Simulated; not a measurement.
# CrS2Cu, PBE: a self-consistent calculation at fixed positions

Program: an electronic-structure code (development build), plane waves with its own PAW datasets. The cell is a known structure type with other elements put in, then strained and with its atoms displaced. It was generated, and needn't be a real material.

## Input

Lengths are in Å, energies in eV and positions fractional. Keys for the starting density, mixing and convergence are left out.

```yaml
crystal:
  lattice:
    - [3.284672, -0.013239, -0.000747]
    - [-1.653802, 2.847635, -0.002556]
    - [-1.64762, 0.947004, 6.400427]
  atoms:
    - { symbol: Cr, position: [0.982463, 0.971821, 0.959036] }
    - { symbol: S, position: [0.682493, 0.201916, 0.183389] }
    - { symbol: S, position: [0.310498, 0.780888, 0.804686] }
    - { symbol: Cu, position: [0.128953, 0.85183, 0.454694] }
kpoints:
  mp_grid: { grid: [6, 6, 3], shift: [0.5, 0.0, 0.5] }
magnetization:
  spin_polarized: false
scf:
  occupations: { method: fermi_dirac }
  lower_state_search: "off"
hamiltonian:
  pseudopotentials: { kind: paw }
  xc: pbe
basis:
  ecutwfc: 420
```

## Result

- Free energy: -11807.0241 eV per cell, -2951.7560 eV per atom (its zero depends on the PAW datasets)
- Energy extrapolated to zero smearing: -11806.9520 eV per cell
- Valence electrons: 45
- k-points at the start of the run: 54
- Spin: not polarised

Electrons near each atom are the smooth valence density's integral over a sphere (radii in Å: Cr 1.40, S 1.32, Cu 1.40). The spheres may overlap, only waves up to 11 Å⁻¹ are summed, and the values aren't ionic charges.

| Atom | Electrons |
|---|---|
| Cr 1 | 14.42 |
| S 2 | 5.51 |
| S 3 | 5.95 |
| Cu 4 | 18.39 |

Long-wave Fourier components of the smooth valence density, as the integral over the cell of the density times exp(-iG·r), in electrons:

| h k l | d, Å | Re | Im |
|---|---|---|---|
| 0 0 1 | 6.401 | -1.11 | -1.61 |
| 0 0 2 | 3.200 | 16.9 | 12.6 |
| 1 -1 -1 | 2.822 | 13.7 | 9.88 |
| 0 1 0 | 2.811 | 18.5 | 13.0 |
| 1 0 0 | 2.803 | 16.8 | -9.27 |
| 1 -1 0 | 2.736 | 2.09 | -14.2 |
| 0 1 1 | 2.723 | -0.36 | -9.55 |
| 1 0 -1 | 2.719 | -2.01 | 11.1 |
| 1 -1 -2 | 2.452 | 0.62 | -14.4 |
| 0 1 -1 | 2.447 | 0.99 | -8.48 |
| 1 0 1 | 2.439 | -1.51 | 9.59 |
| 1 -1 1 | 2.291 | 4.58 | 13.9 |
| 1 0 -2 | 2.282 | 8.35 | -15.2 |
| 0 1 2 | 2.282 | 4.37 | 17.1 |

This state isn't known to be the ground state. Spin polarisation was switched off, and a magnetic state may lie much lower.
